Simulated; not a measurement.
# SnSe4Ru2Zn, r2SCAN: a self-consistent calculation at fixed positions

Program: an electronic-structure code (development build), plane waves with its own PAW datasets. The cell is a known structure type with other elements put in, then strained and with its atoms displaced. It was generated, and needn't be a real material.

## Input

Lengths are in Å, energies in eV and positions fractional. Keys for the starting density, mixing and convergence are left out.

```yaml
crystal:
  lattice:
    - [-0.005072, 5.730264, 0.035589]
    - [5.744746, -0.005072, 0.001869]
    - [2.867974, 2.827128, -5.679418]
  atoms:
    - { symbol: Sn, position: [0.532278, 0.496661, 0.983414] }
    - { symbol: Se, position: [0.602671, 0.621121, 0.270659] }
    - { symbol: Se, position: [0.331926, 0.860584, 0.752806] }
    - { symbol: Se, position: [0.09837, 0.140081, 0.28289] }
    - { symbol: Se, position: [0.895147, 0.346721, 0.753172] }
    - { symbol: Ru, position: [0.751636, 0.240723, 0.472607] }
    - { symbol: Ru, position: [0.272081, 0.747753, 0.478277] }
    - { symbol: Zn, position: [0.970371, 0.002174, 0.038673] }
kpoints:
  mp_grid: { grid: [4, 4, 3], shift: [0.5, 0.0, 0.5] }
magnetization:
  spin_polarized: false
scf:
  occupations: { method: gaussian, width: 0.1169 }
  lower_state_search: "off"
hamiltonian:
  pseudopotentials: { kind: paw }
  xc: r2scan
basis:
  ecutwfc: 500
```

## Result

- Free energy: -43056.8199 eV per cell, -5382.1025 eV per atom (its zero depends on the PAW datasets)
- Energy extrapolated to zero smearing: -43056.8028 eV per cell
- Valence electrons: 122
- k-points at the start of the run: 24
- Spin: not polarised

Electrons near each atom are the smooth valence density's integral over a sphere (radii in Å: Sn 1.40, Se 1.40, Ru 1.40, Zn 1.40). The spheres may overlap, only waves up to 11 Å⁻¹ are summed, and the values aren't ionic charges.

| Atom | Electrons |
|---|---|
| Sn 1 | 12.34 |
| Se 2 | 15.48 |
| Se 3 | 15.13 |
| Se 4 | 15.50 |
| Se 5 | 15.19 |
| Ru 6 | 15.27 |
| Ru 7 | 15.27 |
| Zn 8 | 11.30 |

Long-wave Fourier components of the smooth valence density, as its integral over the cell times exp(-iG·r), in electrons:

| h k l | d, Å | Re | Im |
|---|---|---|---|
| 0 0 1 | 5.698 | -9.53 | -5.15 |
| 1 0 0 | 5.145 | 1.86 | 1.03 |
| 0 1 0 | 5.131 | -0.47 | -2.20 |
| 0 1 1 | 5.128 | -2.88 | -1.05 |
| 1 0 1 | 5.094 | 4.60 | 5.20 |
| 1 -1 0 | 4.061 | -4.41 | 8.69 |
| 1 1 1 | 4.053 | -4.74 | 1.76 |
| 1 -1 -1 | 3.320 | 29.6 | 39.3 |
| 1 1 0 | 3.317 | 45.6 | -46.1 |
| 1 -1 1 | 3.294 | 37.0 | -45.8 |
| 1 1 2 | 3.288 | 38.2 | 47.7 |
| 1 0 -1 | 3.184 | -3.18 | 3.08 |
| 0 1 -1 | 3.170 | -0.29 | 1.57 |
| 0 1 2 | 3.167 | 2.61 | -3.81 |

This state isn't known to be the ground state.
